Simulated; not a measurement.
# Y3F9, a composed functional: a self-consistent calculation at fixed positions

Program: an electronic-structure code (development build), plane waves with its own PAW datasets. The cell is strained, with displaced atoms. It was generated, and needn't be a real material.

## Input

Lengths are in Å, energies in eV and positions fractional. Keys for the starting density, mixing and convergence are left out.

```yaml
crystal:
  lattice:
    - [5.879717, 0.002936, -0.167931]
    - [0.002936, 5.594776, 0.156007]
    - [-0.167931, 0.156007, 5.872998]
  atoms:
    - { symbol: "Y", position: [0.509317, 0.529352, 0.005753] }
    - { symbol: "Y", position: [0.992544, 0.480997, 0.505479] }
    - { symbol: "Y", position: [0.549953, 0.003105, 0.517851] }
    - { symbol: F, position: [0.470259, 0.513149, 0.506217] }
    - { symbol: F, position: [0.264814, 0.242854, 0.264107] }
    - { symbol: F, position: [0.781947, 0.221277, 0.27368] }
    - { symbol: F, position: [0.74956, 0.755617, 0.232107] }
    - { symbol: F, position: [0.24909, 0.734057, 0.257679] }
    - { symbol: F, position: [0.254292, 0.76014, 0.75354] }
    - { symbol: F, position: [0.748178, 0.757659, 0.769597] }
    - { symbol: F, position: [0.759547, 0.238203, 0.766161] }
    - { symbol: F, position: [0.231057, 0.264467, 0.738335] }
kpoints:
  mp_grid: { grid: [3, 3, 3], shift: [0.5, 0.0, 0.5] }
magnetization:
  spin_polarized: false
scf:
  occupations: { method: cold, width: 0.0864 }
  lower_state_search: "off"
hamiltonian:
  pseudopotentials: { kind: paw }
  xc: { exchange: { rpbe: 0.79, pbe: 0.21 }, correlation: pbesol }
basis:
  ecutwfc: 420
```

## Result

- Free energy: -18907.2980 eV per cell, -1575.6082 eV per atom (its zero depends on the PAW datasets)
- Energy extrapolated to zero smearing: -18907.2980 eV per cell
- Valence electrons: 96
- k-points at the start of the run: 14
- Spin: not polarised

Electrons near each atom are the smooth valence density's integral over a sphere (radii in Å: Y 1.40, F 0.96). The spheres may overlap, only waves up to 11 Å⁻¹ are summed, and the values aren't ionic charges.

| Atom | Electrons |
|---|---|
| Y 1 | 8.50 |
| Y 2 | 8.55 |
| Y 3 | 8.57 |
| F 4 | 6.70 |
| F 5 | 6.68 |
| F 6 | 6.70 |
| F 7 | 6.70 |
| F 8 | 6.68 |
| F 9 | 6.69 |
| F 10 | 6.72 |
| F 11 | 6.70 |
| F 12 | 6.70 |

Long-wave Fourier components of the smooth valence density, as its integral over the cell times exp(-iG·r), in electrons:

| h k l | d, Å | Re | Im |
|---|---|---|---|
| 1 0 0 | 5.872 | -12.8 | 1.91 |
| 0 0 1 | 5.859 | -15.0 | 1.18 |
| 0 1 0 | 5.589 | -12.9 | 1.01 |
| 1 0 -1 | 4.272 | -0.60 | 1.75 |
| 0 1 1 | 4.159 | -0.04 | 4.48 |
| 1 1 0 | 4.055 | -0.06 | 0.65 |
| 1 -1 0 | 4.042 | 0.08 | 9.53 |
| 1 0 1 | 4.034 | -1.18 | 1.17 |
| 0 1 -1 | 3.938 | -0.27 | 4.16 |
| 1 -1 -1 | 3.457 | 13.0 | -1.86 |
| 1 1 1 | 3.334 | 11.2 | -3.59 |
| 1 1 -1 | 3.334 | 8.93 | -2.16 |
| 1 -1 1 | 3.211 | 11.4 | -4.32 |
| 2 0 0 | 2.936 | -23.8 | 1.31 |

This state isn't known to be the ground state.
